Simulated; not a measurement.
# NaZn4Ge3, a composed functional: a self-consistent calculation at fixed positions

Program: an electronic-structure code (development build), plane waves with its own PAW datasets. The cell is a known structure type with other elements put in, at an estimated volume. It was generated, and needn't be a real material.

## Input

Lengths are in Å, energies in eV and positions fractional. Keys for the starting density, mixing and convergence are left out.

```yaml
crystal:
  lattice:
    - [2.013637, 3.487716, 0.0]
    - [-2.013637, 3.487716, 0.0]
    - [0.0, -2.325144, 10.579955]
  atoms:
    - { symbol: Na, position: [0.5, 0.5, 0.5] }
    - { symbol: Zn, position: [0.09206, 0.09206, 0.27618] }
    - { symbol: Zn, position: [0.90794, 0.90794, 0.72382] }
    - { symbol: Zn, position: [0.3006, 0.3006, 0.9018] }
    - { symbol: Zn, position: [0.6994, 0.6994, 0.0982] }
    - { symbol: Ge, position: [0.22599, 0.22599, 0.67797] }
    - { symbol: Ge, position: [0.77401, 0.77401, 0.32203] }
    - { symbol: Ge, position: [0.0, 0.0, 0.0] }
kpoints:
  mp_grid: { grid: [5, 5, 2], shift: [0.5, 0.5, 0.0] }
magnetization:
  spin_polarized: false
scf:
  occupations: { method: fermi_dirac }
  lower_state_search: "off"
hamiltonian:
  pseudopotentials: { kind: paw }
  xc:
    exchange: { pbe: { weight: 1.0, kappa: 0.726, mu: 0.1795 } }
    correlation: lda
basis:
  ecutwfc: 420
```

## Result

- Free energy: -27758.3081 eV per cell, -3469.7885 eV per atom (its zero depends on the PAW datasets)
- Energy extrapolated to zero smearing: -27758.2500 eV per cell
- Valence electrons: 99
- k-points at the start of the run: 18
- Spin: not polarised

Electrons near each atom are the smooth valence density's integral over a sphere (radii in Å: Na 1.40, Zn 1.40, Ge 1.40). The spheres may overlap, only waves up to 11 Å⁻¹ are summed, and the values aren't ionic charges.

| Atom | Electrons |
|---|---|
| Na 1 | 8.30 |
| Zn 2 | 11.44 |
| Zn 3 | 11.44 |
| Zn 4 | 11.38 |
| Zn 5 | 11.38 |
| Ge 6 | 13.21 |
| Ge 7 | 13.21 |
| Ge 8 | 13.11 |

Long-wave Fourier components of the smooth valence density, as its integral over the cell times exp(-iG·r), in electrons:

| h k l | d, Å | Re | Im |
|---|---|---|---|
| 0 0 1 | 10.580 | 8.09 | 0.00 |
| 0 0 2 | 5.290 | -8.00 | 0.00 |
| 0 0 3 | 3.527 | 27.9 | 0.00 |
| 0 1 0 | 3.467 | 16.1 | 0.00 |
| 1 0 0 | 3.467 | 16.1 | 0.00 |
| 1 1 -1 | 3.467 | 16.1 | 0.00 |
| 0 1 -1 | 3.406 | -9.79 | 0.00 |
| 1 0 -1 | 3.406 | -9.79 | 0.00 |
| 1 1 0 | 3.406 | -9.82 | 0.00 |
| 0 1 1 | 3.193 | 26.7 | 0.00 |
| 1 0 1 | 3.193 | 26.7 | 0.00 |
| 1 1 -2 | 3.193 | 26.7 | 0.00 |
| 0 1 -2 | 3.057 | -17.0 | 0.00 |
| 1 0 -2 | 3.057 | -17.0 | 0.00 |

This state isn't known to be the ground state.
